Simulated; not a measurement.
# Li2Co2O4, PBEsol: a self-consistent calculation at fixed positions

Program: an electronic-structure code (development build), plane waves with its own PAW datasets. The cell is strained, with displaced atoms. It was generated, and needn't be a real material.

## Input

Lengths are in Å, energies in eV and positions fractional. Keys for the starting density, mixing and convergence are left out.

```yaml
crystal:
  lattice:
    - [4.347693, 2.567746, 0.064114]
    - [-1.376363, 2.441534, 0.05179]
    - [1.459482, 0.961319, 4.792092]
  atoms:
    - { symbol: Li, position: [0.985539, 0.487357, 0.487167] }
    - { symbol: Li, position: [0.502413, 0.003309, 0.502527] }
    - { symbol: Co, position: [0.002902, 6.0e-06, 0.994327] }
    - { symbol: Co, position: [0.50456, 0.498663, 0.00307] }
    - { symbol: O, position: [0.246053, 0.476791, 0.781527] }
    - { symbol: O, position: [0.741857, 0.993548, 0.771512] }
    - { symbol: O, position: [0.245938, 0.986863, 0.236029] }
    - { symbol: O, position: [0.758986, 0.494584, 0.208864] }
kpoints:
  mp_grid: { grid: [4, 6, 4], shift: [0.0, 0.5, 0.5] }
magnetization:
  spin_polarized: false
scf:
  occupations: { method: fermi_dirac }
  lower_state_search: "off"
hamiltonian:
  pseudopotentials: { kind: paw }
  xc: pbesol
basis:
  ecutwfc: 420
```

## Result

- Free energy: -12837.0641 eV per cell, -1604.6330 eV per atom (its zero depends on the PAW datasets)
- Energy extrapolated to zero smearing: -12837.0567 eV per cell
- Valence electrons: 64
- k-points at the start of the run: 48
- Spin: not polarised

Electrons near each atom are the smooth valence density's integral over a sphere (radii in Å: Li 1.40, Co 1.39, O 0.95). The spheres may overlap, only waves up to 11 Å⁻¹ are summed, and the values aren't ionic charges.

| Atom | Electrons |
|---|---|
| Li 1 | 3.42 |
| Li 2 | 3.30 |
| Co 3 | 17.62 |
| Co 4 | 17.51 |
| O 5 | 5.67 |
| O 6 | 5.66 |
| O 7 | 5.64 |
| O 8 | 5.69 |

Long-wave Fourier components of the smooth valence density, as its integral over the cell times exp(-iG·r), in electrons:

| h k l | d, Å | Re | Im |
|---|---|---|---|
| 0 0 1 | 4.767 | 28.4 | 0.13 |
| 1 0 0 | 4.722 | 0.30 | 0.37 |
| 1 0 1 | 4.173 | -0.10 | 0.48 |
| 1 0 -1 | 2.884 | 0.20 | 0.38 |
| 0 1 0 | 2.801 | 0.03 | -0.53 |
| 1 0 2 | 2.516 | 1.48 | 2.02 |
| 2 0 1 | 2.496 | 17.4 | -1.26 |
| 0 1 1 | 2.454 | -0.32 | 0.75 |
| 1 1 0 | 2.416 | 18.2 | -0.68 |
| 1 -1 0 | 2.402 | 18.5 | -0.65 |
| 0 0 2 | 2.384 | 11.3 | 0.51 |
| 0 1 -1 | 2.378 | -1.40 | -0.76 |
| 1 1 1 | 2.367 | 10.5 | -1.24 |
| 2 0 0 | 2.361 | 10.4 | -1.11 |

This state isn't known to be the ground state.
